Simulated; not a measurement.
# Ir2Sr2Ag4, PBE: a self-consistent calculation at fixed positions

Program: an electronic-structure code (development build), plane waves with its own PAW datasets. The cell is a known structure type with other elements put in, then strained and with its atoms displaced. It was generated, and needn't be a real material.

## Input

Lengths are in Å, energies in eV and positions fractional. Keys for the starting density, mixing and convergence are left out.

```yaml
crystal:
  lattice:
    - [-0.03535, 4.187776, -0.029552]
    - [4.177274, -0.03535, 0.006387]
    - [2.054834, 2.150835, -10.867233]
  atoms:
    - { symbol: Ir, position: [0.807108, 0.272555, 0.468671] }
    - { symbol: Ir, position: [0.329382, 0.800661, 0.490063] }
    - { symbol: Sr, position: [0.072446, 0.125116, 0.756177] }
    - { symbol: Sr, position: [0.846605, 0.880582, 0.244861] }
    - { symbol: Ag, position: [0.279552, 0.317364, 0.349286] }
    - { symbol: Ag, position: [0.67454, 0.698499, 0.634246] }
    - { symbol: Ag, position: [0.445843, 0.944359, 0.003577] }
    - { symbol: Ag, position: [0.036988, 0.50566, 0.996362] }
kpoints:
  mp_grid: { grid: [5, 5, 2], shift: [0.0, 0.5, 0.5] }
magnetization:
  spin_polarized: false
scf:
  occupations: { method: fermi_dirac, width: 0.0124 }
  lower_state_search: "off"
hamiltonian:
  pseudopotentials: { kind: paw }
  xc: pbe
basis:
  ecutwfc: 420
```

## Result

- Free energy: -61316.9052 eV per cell, -7664.6132 eV per atom (its zero depends on the PAW datasets)
- Energy extrapolated to zero smearing: -61316.9041 eV per cell
- Valence electrons: 130
- k-points at the start of the run: 25
- Spin: not polarised

Electrons near each atom are the smooth valence density's integral over a sphere (radii in Å: Ir 1.40, Sr 1.40, Ag 1.40). The spheres may overlap, only waves up to 11 Å⁻¹ are summed, and the values aren't ionic charges.

| Atom | Electrons |
|---|---|
| Ir 1 | 16.15 |
| Ir 2 | 15.96 |
| Sr 3 | 8.01 |
| Sr 4 | 8.09 |
| Ag 5 | 18.75 |
| Ag 6 | 18.33 |
| Ag 7 | 18.02 |
| Ag 8 | 18.02 |

Long-wave Fourier components of the smooth valence density, as its integral over the cell times exp(-iG·r), in electrons:

| h k l | d, Å | Re | Im |
|---|---|---|---|
| 0 0 1 | 10.855 | -17.8 | -5.39 |
| 0 0 2 | 5.427 | 38.6 | 6.65 |
| 1 0 1 | 4.122 | -3.90 | -10.0 |
| 0 1 0 | 4.104 | -0.78 | 5.68 |
| 1 0 0 | 4.101 | -1.67 | -6.79 |
| 0 1 1 | 4.099 | -10.8 | 5.14 |
| 1 0 2 | 3.646 | 15.2 | -1.04 |
| 0 1 -1 | 3.622 | 18.0 | 3.56 |
| 0 0 3 | 3.618 | 31.5 | -4.66 |
| 0 1 2 | 3.613 | 24.9 | 5.93 |
| 1 0 -1 | 3.603 | 20.2 | -7.91 |
| 1 0 3 | 3.035 | -17.9 | -12.6 |
| 0 1 -2 | 3.014 | -29.4 | 9.58 |
| 0 1 3 | 3.006 | -31.6 | 0.49 |

This state isn't known to be the ground state.
